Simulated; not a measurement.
# Si6Nb10, PBE: a self-consistent calculation at fixed positions

Program: an electronic-structure code (development build), plane waves with its own PAW datasets. The cell matches entry 1528784 of the Crystallography Open Database, at 1.044 times its volume per atom.

## Input

Lengths are in Å, energies in eV and positions fractional. Keys for the starting density, mixing and convergence are left out.

```yaml
crystal:
  lattice:
    - [0.0, 6.664562, 0.0]
    - [6.664562, 0.0, 0.0]
    - [3.332281, 3.332281, -6.027523]
  atoms:
    - { symbol: Si, position: [0.25, 0.25, 0.5] }
    - { symbol: Si, position: [0.75, 0.75, 0.5] }
    - { symbol: Nb, position: [0.816, 0.316, 0.7] }
    - { symbol: Nb, position: [0.316, 0.484, 0.7] }
    - { symbol: Nb, position: [0.484, 0.984, 0.7] }
    - { symbol: Nb, position: [0.984, 0.816, 0.7] }
    - { symbol: Nb, position: [0.684, 0.516, 0.3] }
    - { symbol: Nb, position: [0.184, 0.684, 0.3] }
    - { symbol: Nb, position: [0.016, 0.184, 0.3] }
    - { symbol: Nb, position: [0.516, 0.016, 0.3] }
    - { symbol: Nb, position: [0.0, 0.0, 0.0] }
    - { symbol: Nb, position: [0.5, 0.5, 0.0] }
    - { symbol: Si, position: [0.875, 0.375, 0.0] }
    - { symbol: Si, position: [0.375, 0.125, 0.0] }
    - { symbol: Si, position: [0.125, 0.625, 0.0] }
    - { symbol: Si, position: [0.625, 0.875, 0.0] }
kpoints:
  mp_grid: { grid: [3, 3, 3], shift: [0.0, 0.0, 0.0] }
magnetization:
  spin_polarized: false
scf:
  occupations: { method: fermi_dirac }
  lower_state_search: "off"
hamiltonian:
  pseudopotentials: { kind: paw }
  xc: pbe
basis:
  ecutwfc: 420
```

## Result

- Free energy: -49348.5813 eV per cell, -3084.2863 eV per atom (its zero depends on the PAW datasets)
- Energy extrapolated to zero smearing: -49348.4568 eV per cell
- Valence electrons: 154
- k-points at the start of the run: 6
- Spin: not polarised

Electrons near each atom are the smooth valence density's integral over a sphere (radii in Å: Si 1.40, Nb 1.40). The spheres may overlap, only waves up to 11 Å⁻¹ are summed, and the values aren't ionic charges.

| Atom | Electrons |
|---|---|
| Si 1 | 3.57 |
| Si 2 | 3.57 |
| Nb 3 | 11.34 |
| Nb 4 | 11.34 |
| Nb 5 | 11.34 |
| Nb 6 | 11.34 |
| Nb 7 | 11.34 |
| Nb 8 | 11.34 |
| Nb 9 | 11.34 |
| Nb 10 | 11.34 |
| Nb 11 | 11.46 |
| Nb 12 | 11.46 |
| Si 13 | 3.95 |
| Si 14 | 3.95 |
| Si 15 | 3.95 |
| Si 16 | 3.95 |

Long-wave Fourier components of the smooth valence density, as its integral over the cell times exp(-iG·r), in electrons:

| h k l | d, Å | Re | Im |
|---|---|---|---|
| 0 0 1 | 6.027 | 0.73 | 0.00 |
| 1 1 1 | 4.713 | -0.33 | 0.00 |
| 1 -1 0 | 4.713 | -0.33 | 0.00 |
| 1 1 0 | 3.712 | 14.9 | 0.00 |
| 1 1 2 | 3.712 | 14.9 | 0.00 |
| 1 -1 1 | 3.712 | 14.9 | 0.00 |
| 1 -1 -1 | 3.712 | 14.9 | 0.00 |
| 0 2 1 | 3.332 | -11.8 | 0.00 |
| 2 0 1 | 3.332 | -11.8 | 0.00 |
| 0 0 2 | 3.014 | -23.5 | 0.00 |
| 0 2 0 | 2.916 | 19.1 | 0.00 |
| 0 2 2 | 2.916 | 19.1 | 0.00 |
| 2 0 0 | 2.916 | 19.1 | 0.00 |
| 2 0 2 | 2.916 | 19.1 | 0.00 |

This state isn't known to be the ground state.
